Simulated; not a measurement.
# AgNMn3C, RPBE with spin-orbit coupling: a self-consistent calculation at fixed positions

Program: an electronic-structure code (development build), plane waves with its own PAW datasets. The cell is a crystal's, with a point defect. It was generated, and needn't be a real material.

## Input

Lengths are in Å, energies in eV and positions fractional. Keys for the starting density, mixing and convergence are left out.

```yaml
crystal:
  lattice:
    - [4.156688, -0.000568, 0.019782]
    - [-0.000568, 4.293396, -0.07627]
    - [0.019782, -0.07627, 4.095741]
  atoms:
    - { symbol: Ag, position: [0.003002, 0.001449, 0.992331] }
    - { symbol: "N", position: [0.495656, 0.501038, 0.493014] }
    - { symbol: Mn, position: [0.997409, 0.508768, 0.509835], spin: 4.5, spin_axis: [0.00483, -0.01862, 0.99982] }
    - { symbol: Mn, position: [0.509031, 0.999419, 0.496624], spin: -4.5, spin_axis: [0.00483, -0.01862, 0.99982] }
    - { symbol: Mn, position: [0.493889, 0.502057, 0.000301], spin: 4.5, spin_axis: [0.00483, -0.01862, 0.99982] }
    - { symbol: C, position: [0.029523, 0.985067, 0.467691] }
kpoints:
  mp_grid: { grid: [4, 4, 5], shift: [0.0, 0.5, 0.0] }
magnetization:
  noncollinear: true
  spin_orbit: true
scf:
  occupations: { method: fermi_dirac, width: 0.0891 }
hamiltonian:
  pseudopotentials: { kind: paw_fr }
  xc: rpbe
basis:
  ecutwfc: 420
```

## Result

- Free energy: -19947.9774 eV per cell, -3324.6629 eV per atom (its zero depends on the PAW datasets)
- Energy extrapolated to zero smearing: -19947.9365 eV per cell
- Valence electrons: 73
- k-points at the start of the run: 80
- Spin: spinor wavefunctions
- Total spin moment of the cell: about (0.1, -0.1, 4.0) μB

Electrons near each atom are the smooth valence density's integral over a sphere (radii in Å: Ag 1.40, N 1.02, Mn 1.40, C 1.06). The spheres may overlap, only waves up to 11 Å⁻¹ are summed, and the values aren't ionic charges. The spin moments are the program's own, under a smooth weight round each atom that overlaps its neighbours', so an atom can show some of a neighbour's spin and they needn't add up to the total.

| Atom | Electrons | Spin moment (x, y, z), μB |
|---|---|---|
| Ag 1 | 18.48 | 0.00, 0.00, 0.05 |
| N 2 | 4.94 | 0.00, 0.00, 0.23 |
| Mn 3 | 14.66 | 0.03, -0.07, 2.89 |
| Mn 4 | 14.69 | 0.00, 0.06, -2.80 |
| Mn 5 | 14.36 | 0.01, -0.04, 3.45 |
| C 6 | 3.97 | 0.00, 0.00, 0.01 |

Long-wave Fourier components of the smooth valence density, as its integral over the cell times exp(-iG·r), in electrons:

| h k l | d, Å | Re | Im |
|---|---|---|---|
| 0 1 0 | 4.291 | 2.07 | 1.07 |
| 1 0 0 | 4.157 | 2.00 | -0.55 |
| 0 0 1 | 4.094 | -4.04 | 0.39 |
| 0 1 -1 | 3.017 | 3.23 | -0.27 |
| 1 -1 0 | 2.986 | 7.79 | -0.28 |
| 1 1 0 | 2.986 | 7.85 | 0.72 |
| 1 0 1 | 2.931 | 3.17 | 0.32 |
| 0 1 1 | 2.910 | 3.14 | -1.38 |
| 1 0 -1 | 2.903 | 3.30 | -1.98 |
| 1 -1 1 | 2.450 | 32.9 | 0.53 |
| 1 1 -1 | 2.434 | 32.8 | -0.41 |
| 1 1 1 | 2.391 | 32.3 | -1.13 |
| 1 -1 -1 | 2.376 | 32.2 | 1.19 |
| 0 2 0 | 2.146 | 36.9 | -0.97 |

A later search on this cell and these settings reached a state 48 meV per atom lower, so the state above isn't the ground state.
